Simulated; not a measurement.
# Sb2Na2Ti2O, r2SCAN with spin-orbit coupling: a self-consistent calculation at fixed positions

Program: an electronic-structure code (development build), plane waves with its own PAW datasets. The cell matches entry 1521710 of the Crystallography Open Database, at 1.047 times its volume per atom.

## Input

Lengths are in Å, energies in eV and positions fractional. Keys for the starting density, mixing and convergence are left out.

```yaml
crystal:
  lattice:
    - [0.0, 4.217529, 0.0]
    - [4.217529, 0.0, 0.0]
    - [2.108765, 2.108765, -8.408411]
  atoms:
    - { symbol: Sb, position: [0.12149, 0.12149, 0.75702] }
    - { symbol: Sb, position: [0.87851, 0.87851, 0.24298] }
    - { symbol: Na, position: [0.3188, 0.3188, 0.3624] }
    - { symbol: Na, position: [0.6812, 0.6812, 0.6376] }
    - { symbol: Ti, position: [0.5, 0.0, 0.0], spin: 1, spin_axis: [0.23637, 0.23637, -0.94248] }
    - { symbol: Ti, position: [0.0, 0.5, 0.0], spin: 1, spin_axis: [0.23637, 0.23637, -0.94248] }
    - { symbol: O, position: [0.5, 0.5, 0.0] }
kpoints:
  mp_grid: { grid: [5, 5, 2], shift: [0.5, 0.5, 0.0] }
magnetization:
  noncollinear: true
  spin_orbit: true
scf:
  occupations: { method: fermi_dirac }
hamiltonian:
  pseudopotentials: { kind: paw_fr }
  xc: r2scan
basis:
  ecutwfc: 500
```

## Result

- Free energy: -21535.6581 eV per cell, -3076.5226 eV per atom (its zero depends on the PAW datasets)
- Energy extrapolated to zero smearing: -21535.6252 eV per cell
- Valence electrons: 78
- k-points at the start of the run: 18
- Spin: spinor wavefunctions
- Total spin moment of the cell: about (0.4, 0.4, -1.5) μB

Electrons near each atom are the smooth valence density's integral over a sphere (radii in Å: Sb 1.40, Na 1.40, Ti 1.40, O 0.95). The spheres may overlap, only waves up to 11 Å⁻¹ are summed, and the values aren't ionic charges. The spin moments are the program's own, under a smooth weight round each atom that overlaps its neighbours', so an atom can show some of a neighbour's spin and they needn't add up to the total.

| Atom | Electrons | Spin moment (x, y, z), μB |
|---|---|---|
| Sb 1 | 13.28 | -0.01, -0.01, 0.03 |
| Sb 2 | 13.28 | -0.01, -0.01, 0.03 |
| Na 3 | 8.25 | 0.00, 0.00, 0.00 |
| Na 4 | 8.25 | 0.00, 0.00, 0.00 |
| Ti 5 | 10.88 | 0.15, 0.15, -0.62 |
| Ti 6 | 10.88 | 0.15, 0.15, -0.62 |
| O 7 | 5.72 | 0.01, 0.01, -0.06 |

Long-wave Fourier components of the smooth valence density, as its integral over the cell times exp(-iG·r), in electrons:

| h k l | d, Å | Re | Im |
|---|---|---|---|
| 0 0 1 | 8.408 | 18.2 | 0.00 |
| 0 0 2 | 4.204 | -1.74 | 0.00 |
| 0 1 1 | 4.091 | 4.76 | 0.00 |
| 1 0 1 | 4.091 | 4.76 | 0.00 |
| 0 1 0 | 4.091 | 4.76 | 0.00 |
| 1 0 0 | 4.091 | 4.76 | 0.00 |
| 0 1 2 | 3.370 | -4.24 | 0.00 |
| 1 0 2 | 3.370 | -4.24 | 0.00 |
| 0 1 -1 | 3.370 | -4.24 | 0.00 |
| 1 0 -1 | 3.370 | -4.24 | 0.00 |
| 1 -1 0 | 2.982 | 21.1 | 0.00 |
| 1 1 1 | 2.982 | 21.1 | 0.00 |
| 1 1 2 | 2.811 | -17.1 | 0.00 |
| 1 -1 1 | 2.811 | -17.1 | 0.00 |

This state isn't known to be the ground state.
